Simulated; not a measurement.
# Ag2Ga2Se4Te, a composed functional: a self-consistent calculation at fixed positions

Program: an electronic-structure code (development build), plane waves with its own PAW datasets. The cell is a crystal's, with a point defect. It was generated, and needn't be a real material.

## Input

Lengths are in Å, energies in eV and positions fractional. Keys for the starting density, mixing and convergence are left out.

```yaml
crystal:
  lattice:
    - [-0.101322, 6.3164, 0.076889]
    - [6.436348, -0.101322, 0.135583]
    - [3.044389, 3.037715, -5.338708]
  atoms:
    - { symbol: Ag, position: [0.026148, 0.971943, 0.994397] }
    - { symbol: Ag, position: [0.795791, 0.216047, 0.452243] }
    - { symbol: Ga, position: [0.490536, 0.469854, 0.042006] }
    - { symbol: Ga, position: [0.257984, 0.800092, 0.494245] }
    - { symbol: Se, position: [0.379194, 0.40939, 0.752149] }
    - { symbol: Se, position: [0.562645, 0.133958, 0.272493] }
    - { symbol: Se, position: [0.919044, 0.875947, 0.700215] }
    - { symbol: Se, position: [0.160618, 0.625651, 0.251921] }
    - { symbol: Te, position: [0.60177, 0.593846, 0.233359] }
kpoints:
  mp_grid: { grid: [3, 3, 4], shift: [0.0, 0.5, 0.0] }
magnetization:
  spin_polarized: false
scf:
  occupations: { method: gaussian, width: 0.0389 }
  lower_state_search: "off"
hamiltonian:
  pseudopotentials: { kind: paw }
  xc: { exchange: { slater: 0.46, pbe: 0.54 }, correlation: pbe }
total_charge: 1
basis:
  ecutwfc: 420
```

## Result

- Free energy: -51011.0790 eV per cell, -5667.8977 eV per atom (its zero depends on the PAW datasets)
- Energy extrapolated to zero smearing: -51011.0776 eV per cell
- Valence electrons: 143
- k-points at the start of the run: 19
- Spin: not polarised

Electrons near each atom are the smooth valence density's integral over a sphere (radii in Å: Ag 1.40, Ga 1.40, Se 1.40, Te 1.40). The spheres may overlap, only waves up to 11 Å⁻¹ are summed, and the values aren't ionic charges.

| Atom | Electrons |
|---|---|
| Ag 1 | 17.92 |
| Ag 2 | 18.03 |
| Ga 3 | 12.64 |
| Ga 4 | 12.25 |
| Se 5 | 14.82 |
| Se 6 | 15.23 |
| Se 7 | 15.12 |
| Se 8 | 14.98 |
| Te 9 | 14.33 |

Long-wave Fourier components of the smooth valence density, as its integral over the cell times exp(-iG·r), in electrons:

| h k l | d, Å | Re | Im |
|---|---|---|---|
| 0 1 0 | 5.645 | -1.18 | 4.54 |
| 1 0 0 | 5.523 | -4.79 | -0.20 |
| 0 0 1 | 5.440 | -4.51 | -21.3 |
| 0 1 1 | 5.431 | -6.80 | 16.0 |
| 1 0 1 | 5.399 | 6.86 | 10.2 |
| 1 -1 0 | 4.580 | 14.5 | -6.46 |
| 1 1 1 | 4.433 | -10.1 | -2.31 |
| 1 -1 1 | 3.525 | 42.4 | 28.2 |
| 1 1 0 | 3.521 | 54.8 | 33.8 |
| 1 -1 -1 | 3.482 | 43.1 | -44.0 |
| 1 1 2 | 3.357 | 36.7 | -33.7 |
| 0 1 -1 | 3.220 | -5.50 | -5.50 |
| 0 2 1 | 3.215 | -12.8 | 9.53 |
| 1 0 -1 | 3.180 | -8.14 | -22.3 |

This state isn't known to be the ground state.
